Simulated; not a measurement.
# O3PdLi2, a composed functional: a self-consistent calculation at fixed positions

Program: an electronic-structure code (development build), plane waves with its own PAW datasets. The cell is a known structure type with other elements put in, at an estimated volume. It was generated, and needn't be a real material.

## Input

Lengths are in Å, energies in eV and positions fractional. Keys for the starting density, mixing and convergence are left out.

```yaml
crystal:
  lattice:
    - [0.0, 2.999029, 0.0]
    - [3.37698, 0.0, 0.0]
    - [1.68849, 1.499515, -5.443421]
  atoms:
    - { symbol: O, position: [0.0, 0.5, 0.0], spin: 0.0 }
    - { symbol: Pd, position: [0.0, 0.0, 0.0], spin: 1.0 }
    - { symbol: O, position: [0.161, 0.161, 0.678], spin: 0.0 }
    - { symbol: O, position: [0.839, 0.839, 0.322], spin: 0.0 }
    - { symbol: Li, position: [0.353, 0.353, 0.294], spin: 0.0 }
    - { symbol: Li, position: [0.647, 0.647, 0.706], spin: 0.0 }
kpoints:
  mp_grid: { grid: [6, 6, 4], shift: [0, 0, 0] }
magnetization:
  spin_polarized: true
scf:
  occupations: { method: gaussian, width: 0.2653 }
hamiltonian:
  pseudopotentials: { kind: paw }
  xc:
    exchange: pbe
    correlation: pbe
    exx: { coeff: 0.331, omega: 0.149 }
basis:
  ecutwfc: 420
```

## Result

- Free energy: -9081.7285 eV per cell, -1513.6214 eV per atom (its zero depends on the PAW datasets)
- Energy extrapolated to zero smearing: -9081.7216 eV per cell
- Valence electrons: 42
- k-points at the start of the run: 76
- Spin: collinear
- Total spin moment of the cell: about 2.0 μB

Electrons near each atom are the smooth valence density's integral over a sphere (radii in Å: O 0.95, Pd 1.40, Li 1.40). The spheres may overlap, only waves up to 11 Å⁻¹ are summed, and the values aren't ionic charges. The spin moments are the program's own, from other spheres that don't overlap.

| Atom | Electrons | Spin moment, μB |
|---|---|---|
| O 1 | 6.23 | 0.13 |
| Pd 2 | 19.94 | 0.68 |
| O 3 | 5.76 | 0.42 |
| O 4 | 5.76 | 0.42 |
| Li 5 | 3.11 | 0.00 |
| Li 6 | 3.11 | 0.00 |

Long-wave Fourier components of the smooth valence density, as its integral over the cell times exp(-iG·r), in electrons:

| h k l | d, Å | Re | Im |
|---|---|---|---|
| 0 0 1 | 5.443 | 14.7 | 0.00 |
| 0 1 0 | 3.225 | 9.97 | 0.00 |
| 0 1 1 | 3.225 | 9.97 | 0.00 |
| 1 0 1 | 2.891 | 17.8 | 0.00 |
| 1 0 0 | 2.891 | 17.8 | 0.00 |
| 0 0 2 | 2.722 | 6.73 | 0.00 |
| 0 1 2 | 2.472 | 1.19 | 0.00 |
| 0 1 -1 | 2.472 | 1.19 | 0.00 |
| 1 0 2 | 2.312 | 8.25 | 0.00 |
| 1 0 -1 | 2.312 | 8.25 | 0.00 |
| 1 1 1 | 2.242 | 15.1 | 0.00 |
| 1 -1 0 | 2.242 | 15.1 | 0.00 |
| 1 1 0 | 2.073 | 0.83 | 0.00 |
| 1 1 2 | 2.073 | 0.83 | 0.00 |

This state isn't known to be the ground state.
